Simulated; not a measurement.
# TiOs, a composed functional: a self-consistent calculation at fixed positions

Program: an electronic-structure code (development build), plane waves with its own PAW datasets. The cell is strained, with displaced atoms. It was generated, and needn't be a real material.

## Input

Lengths are in Å, energies in eV and positions fractional. Keys for the starting density, mixing and convergence are left out.

```yaml
crystal:
  lattice:
    - [3.007911, -0.00925, 0.028282]
    - [-0.00925, 3.0311, -0.044346]
    - [0.028282, -0.044346, 3.007207]
  atoms:
    - { symbol: Ti, position: [0.507653, 0.481176, 0.526432] }
    - { symbol: Os, position: [0.991503, 0.041335, 0.981104] }
kpoints:
  mp_grid: { grid: [4, 4, 4], shift: [0, 0, 0] }
magnetization:
  spin_polarized: false
scf:
  occupations: { method: fermi_dirac }
hamiltonian:
  pseudopotentials: { kind: paw }
  xc:
    exchange: pbe
    correlation: pbe
    exx: { coeff: 0.115, omega: 0.125 }
basis:
  ecutwfc: 420
```

## Result

The hybrid ran on the mesh above. Its free energy and density were then corrected to a 6×6×6 mesh, by adding the change that a PBE run showed between the two meshes.

- Free energy: -13885.6913 eV per cell, -6942.8456 eV per atom (its zero depends on the PAW datasets)
- Valence electrons: 28
- k-points at the start of the run: 36
- Spin: not polarised

Electrons near each atom are the smooth valence density's integral over a sphere (radii in Å: Ti 1.40, Os 1.40). The spheres may overlap, only waves up to 11 Å⁻¹ are summed, and the values aren't ionic charges.

| Atom | Electrons |
|---|---|
| Ti 1 | 11.65 |
| Os 2 | 15.22 |

Long-wave Fourier components of the smooth valence density, as its integral over the cell times exp(-iG·r), in electrons:

| h k l | d, Å | Re | Im |
|---|---|---|---|
| 0 1 0 | 3.030 | 1.57 | -3.28 |
| 1 0 0 | 3.007 | 1.80 | 0.85 |
| 0 0 1 | 3.006 | 1.85 | 2.32 |
| 0 1 -1 | 2.166 | 10.5 | -0.69 |
| 1 0 1 | 2.146 | 10.7 | -0.12 |
| 1 -1 0 | 2.141 | 10.5 | 0.91 |
| 1 1 0 | 2.128 | 10.7 | -0.80 |
| 1 0 -1 | 2.107 | 10.6 | 0.23 |
| 0 1 1 | 2.103 | 10.6 | -1.02 |
| 1 -1 1 | 1.772 | -0.23 | 2.94 |
| 1 1 -1 | 1.743 | -0.22 | -2.10 |
| 1 1 1 | 1.731 | -0.15 | 0.04 |
| 1 -1 -1 | 1.716 | -0.24 | 0.69 |
| 0 2 0 | 1.515 | 5.18 | -0.57 |

This state isn't known to be the ground state.
